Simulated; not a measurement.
# CuF3, PBE +U: a self-consistent calculation at fixed positions

Program: an electronic-structure code (development build), plane waves with its own PAW datasets. The cell is a known structure type with other elements put in, at an estimated volume. It was generated, and needn't be a real material.

## Input

Lengths are in Å, energies in eV and positions fractional. Keys for the starting density, mixing and convergence are left out.

```yaml
crystal:
  lattice:
    - [3.7148614, 0.0, 0.0]
    - [0.0, 3.7148614, 0.0]
    - [0.0, 0.0, 3.7148614]
  atoms:
    - { symbol: Cu, position: [0.0, 0.0, 0.0], spin: 2.0 }
    - { symbol: F, position: [0.5, 0.0, 0.0] }
    - { symbol: F, position: [0.0, 0.5, 0.0] }
    - { symbol: F, position: [0.0, 0.0, 0.5] }
kpoints:
  mp_grid: { grid: [5, 5, 5], shift: [0.0, 0.0, 0.0] }
magnetization:
  spin_polarized: true
scf:
  occupations: { method: fermi_dirac, width: 0.0484 }
hamiltonian:
  pseudopotentials: { kind: paw }
  xc: pbe
  hubbard:
    projectors: all-electron-ortho-atomic
    sites: [{ species: Cu, l: d, u_eff: 5.28 }]
basis:
  ecutwfc: 420
```

## Result

- Free energy: -9045.1146 eV per cell, -2261.2787 eV per atom (its zero depends on the PAW datasets)
- Energy extrapolated to zero smearing: -9045.1100 eV per cell
- Valence electrons: 40
- k-points at the start of the run: 10
- Spin: collinear
- Total spin moment of the cell: about 1.0 μB

Electrons near each atom are the smooth valence density's integral over a sphere (radii in Å: Cu 1.40, F 0.96). The spheres may overlap, only waves up to 11 Å⁻¹ are summed, and the values aren't ionic charges. The spin moments are the program's own, from other spheres that don't overlap.

| Atom | Electrons | Spin moment, μB |
|---|---|---|
| Cu 1 | 19.92 | 0.68 |
| F 2 | 6.69 | 0.09 |
| F 3 | 6.69 | 0.09 |
| F 4 | 6.69 | 0.09 |

Eigenvalues of the Hubbard occupation matrices (spin up; spin down):

- Cu 1 3d: 0.91 0.91 0.99 0.99 0.99; 0.59 0.59 0.99 0.99 0.99

Long-wave Fourier components of the smooth valence density, as its integral over the cell times exp(-iG·r), in electrons:

| h k l | d, Å | Re | Im |
|---|---|---|---|
| 0 0 1 | 3.715 | 21.3 | 0.00 |
| 0 1 0 | 3.715 | 21.3 | 0.00 |
| 1 0 0 | 3.715 | 21.3 | 0.00 |
| 0 1 1 | 2.627 | 8.34 | 0.00 |
| 0 1 -1 | 2.627 | 8.34 | 0.00 |
| 1 0 1 | 2.627 | 8.34 | 0.00 |
| 1 0 -1 | 2.627 | 8.34 | 0.00 |
| 1 1 0 | 2.627 | 8.34 | 0.00 |
| 1 -1 0 | 2.627 | 8.34 | 0.00 |
| 1 1 1 | 2.145 | -0.85 | 0.00 |
| 1 1 -1 | 2.145 | -0.85 | 0.00 |
| 1 -1 1 | 2.145 | -0.85 | 0.00 |
| 1 -1 -1 | 2.145 | -0.85 | 0.00 |
| 0 0 2 | 1.857 | 21.6 | 0.00 |

This state isn't known to be the ground state.
